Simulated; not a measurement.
# Cu3O7PrBa2, PBE: a self-consistent calculation at fixed positions

Program: an electronic-structure code (development build), plane waves with its own PAW datasets. The cell matches entry 1525805 of the Crystallography Open Database, at 1.019 times its volume per atom.

## Input

Lengths are in Å, energies in eV and positions fractional. Keys for the starting density, mixing and convergence are left out.

```yaml
crystal:
  lattice:
    - [3.930734, 0.0, 0.0]
    - [0.0, 3.930734, 0.0]
    - [0.0, 0.0, 11.879086]
  atoms:
    - { symbol: Cu, position: [0.0, 0.0, 0.3516] }
    - { symbol: Cu, position: [0.0, 0.0, 0.6484] }
    - { symbol: O, position: [0.5, 0.0, 0.0] }
    - { symbol: Pr, position: [0.5, 0.5, 0.5] }
    - { symbol: O, position: [0.0, 0.5, 0.373] }
    - { symbol: O, position: [0.0, 0.5, 0.627] }
    - { symbol: O, position: [0.0, 0.0, 0.163] }
    - { symbol: O, position: [0.0, 0.0, 0.837] }
    - { symbol: O, position: [0.5, 0.0, 0.362] }
    - { symbol: O, position: [0.5, 0.0, 0.638] }
    - { symbol: Ba, position: [0.5, 0.5, 0.1894] }
    - { symbol: Ba, position: [0.5, 0.5, 0.8106] }
    - { symbol: Cu, position: [0.0, 0.0, 0.0] }
kpoints:
  mp_grid: { grid: [5, 5, 2], shift: [0.5, 0.5, 0.0] }
magnetization:
  spin_polarized: false
scf:
  occupations: { method: fermi_dirac }
  lower_state_search: "off"
hamiltonian:
  pseudopotentials: { kind: paw }
  xc: pbe
basis:
  ecutwfc: 420
```

## Result

- Free energy: -42686.9383 eV per cell, -3283.6106 eV per atom (its zero depends on the PAW datasets)
- Energy extrapolated to zero smearing: -42686.6908 eV per cell
- Valence electrons: 132
- k-points at the start of the run: 18
- Spin: not polarised

Electrons near each atom are the smooth valence density's integral over a sphere (radii in Å: Cu 1.40, O 0.95, Pr 1.40, Ba 1.40). The spheres may overlap, only waves up to 11 Å⁻¹ are summed, and the values aren't ionic charges.

| Atom | Electrons |
|---|---|
| Cu 1 | 19.02 |
| Cu 2 | 19.02 |
| O 3 | 5.56 |
| Pr 4 | 10.34 |
| O 5 | 5.65 |
| O 6 | 5.65 |
| O 7 | 5.59 |
| O 8 | 5.59 |
| O 9 | 5.65 |
| O 10 | 5.65 |
| Ba 11 | 7.42 |
| Ba 12 | 7.42 |
| Cu 13 | 18.98 |

Long-wave Fourier components of the smooth valence density, as its integral over the cell times exp(-iG·r), in electrons:

| h k l | d, Å | Re | Im |
|---|---|---|---|
| 0 0 1 | 11.879 | -12.7 | 0.00 |
| 0 0 2 | 5.939 | 5.06 | 0.00 |
| 0 0 3 | 3.960 | 40.0 | 0.00 |
| 0 1 0 | 3.931 | 45.5 | 0.00 |
| 1 0 0 | 3.931 | 35.0 | 0.00 |
| 0 1 1 | 3.732 | 11.5 | 0.00 |
| 0 1 -1 | 3.732 | 11.5 | 0.00 |
| 1 0 1 | 3.732 | 0.23 | 0.00 |
| 1 0 -1 | 3.732 | 0.23 | 0.00 |
| 0 1 2 | 3.278 | 4.90 | 0.00 |
| 0 1 -2 | 3.278 | 4.90 | 0.00 |
| 1 0 2 | 3.278 | -2.00 | 0.00 |
| 1 0 -2 | 3.278 | -2.00 | 0.00 |
| 0 0 4 | 2.970 | -21.9 | 0.00 |

This state isn't known to be the ground state.
